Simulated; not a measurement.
# TaB2, HSE06 with spin-orbit coupling: a self-consistent calculation at fixed positions

Program: an electronic-structure code (development build), plane waves with its own PAW datasets. The cell is a known structure type with other elements put in, at an estimated volume. It was generated, and needn't be a real material.

## Input

Lengths are in Å, energies in eV and positions fractional. Keys for the starting density, mixing and convergence are left out.

```yaml
crystal:
  lattice:
    - [1.341852, 2.324152, 0.0]
    - [-1.341852, 2.324152, 0.0]
    - [0.0, -1.549435, 4.928209]
  atoms:
    - { symbol: Ta, position: [0.0, 0.0, 0.0] }
    - { symbol: B, position: [0.25, 0.25, 0.75] }
    - { symbol: B, position: [0.75, 0.75, 0.25] }
kpoints:
  mp_grid: { grid: [5, 5, 2], shift: [0, 0, 0] }
magnetization:
  noncollinear: true
  spin_orbit: true
scf:
  occupations: { method: fermi_dirac }
hamiltonian:
  pseudopotentials: { kind: paw_fr }
  xc: hse06
basis:
  ecutwfc: 420
```

## Result

The hybrid ran on the mesh above. Its free energy and density were then corrected to a 8×8×4 mesh, by adding the change that a PBE run showed between the two meshes.

- Free energy: -10241.4773 eV per cell, -3413.8258 eV per atom (its zero depends on the PAW datasets)
- Valence electrons: 19
- k-points at the start of the run: 18
- Spin: spinor wavefunctions, with every site's spin moment under 0.01 μB

Electrons near each atom are the smooth valence density's integral over a sphere (radii in Å: Ta 1.40, B 1.15). The spheres may overlap, only waves up to 11 Å⁻¹ are summed, and the values aren't ionic charges.

| Atom | Electrons |
|---|---|
| Ta 1 | 13.33 |
| B 2 | 3.28 |
| B 3 | 3.28 |

Long-wave Fourier components of the smooth valence density, as the integral over the cell of the density times exp(-iG·r), in electrons:

| h k l | d, Å | Re | Im |
|---|---|---|---|
| 0 0 1 | 4.928 | 10.1 | 0.00 |
| 0 0 2 | 2.464 | 3.26 | 0.00 |
| 0 1 0 | 2.296 | 4.51 | 0.00 |
| 1 0 0 | 2.296 | 4.51 | 0.00 |
| 1 1 -1 | 2.296 | 4.51 | 0.00 |
| 0 1 -1 | 2.217 | 2.98 | 0.00 |
| 1 0 -1 | 2.217 | 2.98 | 0.00 |
| 1 1 0 | 2.217 | 2.99 | 0.00 |
| 0 1 1 | 1.968 | 4.26 | 0.00 |
| 1 0 1 | 1.968 | 4.26 | 0.00 |
| 1 1 -2 | 1.968 | 4.26 | 0.00 |
| 0 1 -2 | 1.827 | 2.50 | 0.00 |
| 1 0 -2 | 1.827 | 2.50 | 0.00 |
| 1 1 1 | 1.827 | 2.50 | 0.00 |

This state isn't known to be the ground state.
